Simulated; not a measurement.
# BiY, r2SCAN: a self-consistent calculation at fixed positions

Program: an electronic-structure code (development build), plane waves with its own PAW datasets. The cell is a known structure type with other elements put in, at an estimated volume. It was generated, and needn't be a real material.

## Input

Lengths are in Å, energies in eV and positions fractional. Keys for the starting density, mixing and convergence are left out.

```yaml
crystal:
  lattice:
    - [0.0, 3.183, 3.183]
    - [3.183, 0.0, 3.183]
    - [3.183, 3.183, 0.0]
  atoms:
    - { symbol: Bi, position: [0.0, 0.0, 0.0] }
    - { symbol: "Y", position: [0.5, 0.5, 0.5] }
kpoints:
  mp_grid: { grid: [5, 5, 5], shift: [0.0, 0.0, 0.0] }
magnetization:
  spin_polarized: false
scf:
  occupations: { method: fermi_dirac }
  lower_state_search: "off"
hamiltonian:
  pseudopotentials: { kind: paw }
  xc: r2scan
basis:
  ecutwfc: 500
```

## Result

- Free energy: -16273.0487 eV per cell, -8136.5244 eV per atom (its zero depends on the PAW datasets)
- Energy extrapolated to zero smearing: -16273.0445 eV per cell
- Valence electrons: 26
- k-points at the start of the run: 10
- Spin: not polarised

Electrons near each atom are the smooth valence density's integral over a sphere (radii in Å: Bi 1.40, Y 1.40). The spheres may overlap, only waves up to 11 Å⁻¹ are summed, and the values aren't ionic charges.

| Atom | Electrons |
|---|---|
| Bi 1 | 13.10 |
| Y 2 | 8.74 |

Long-wave Fourier components of the smooth valence density, as its integral over the cell times exp(-iG·r), in electrons:

| h k l | d, Å | Re | Im |
|---|---|---|---|
| 0 0 1 | 3.675 | 3.34 | 0.00 |
| 0 1 0 | 3.675 | 3.34 | 0.00 |
| 1 0 0 | 3.675 | 3.34 | 0.00 |
| 1 1 1 | 3.675 | 3.34 | 0.00 |
| 0 1 1 | 3.183 | 14.0 | 0.00 |
| 1 0 1 | 3.183 | 14.0 | 0.00 |
| 1 1 0 | 3.183 | 14.0 | 0.00 |
| 1 2 1 | 2.251 | 8.83 | 0.00 |
| 2 1 1 | 2.251 | 8.83 | 0.00 |
| 0 1 -1 | 2.251 | 8.83 | 0.00 |
| 1 0 -1 | 2.251 | 8.83 | 0.00 |
| 1 1 2 | 2.251 | 8.83 | 0.00 |
| 1 -1 0 | 2.251 | 8.83 | 0.00 |
| 0 1 2 | 1.919 | 1.27 | 0.00 |

This state isn't known to be the ground state.
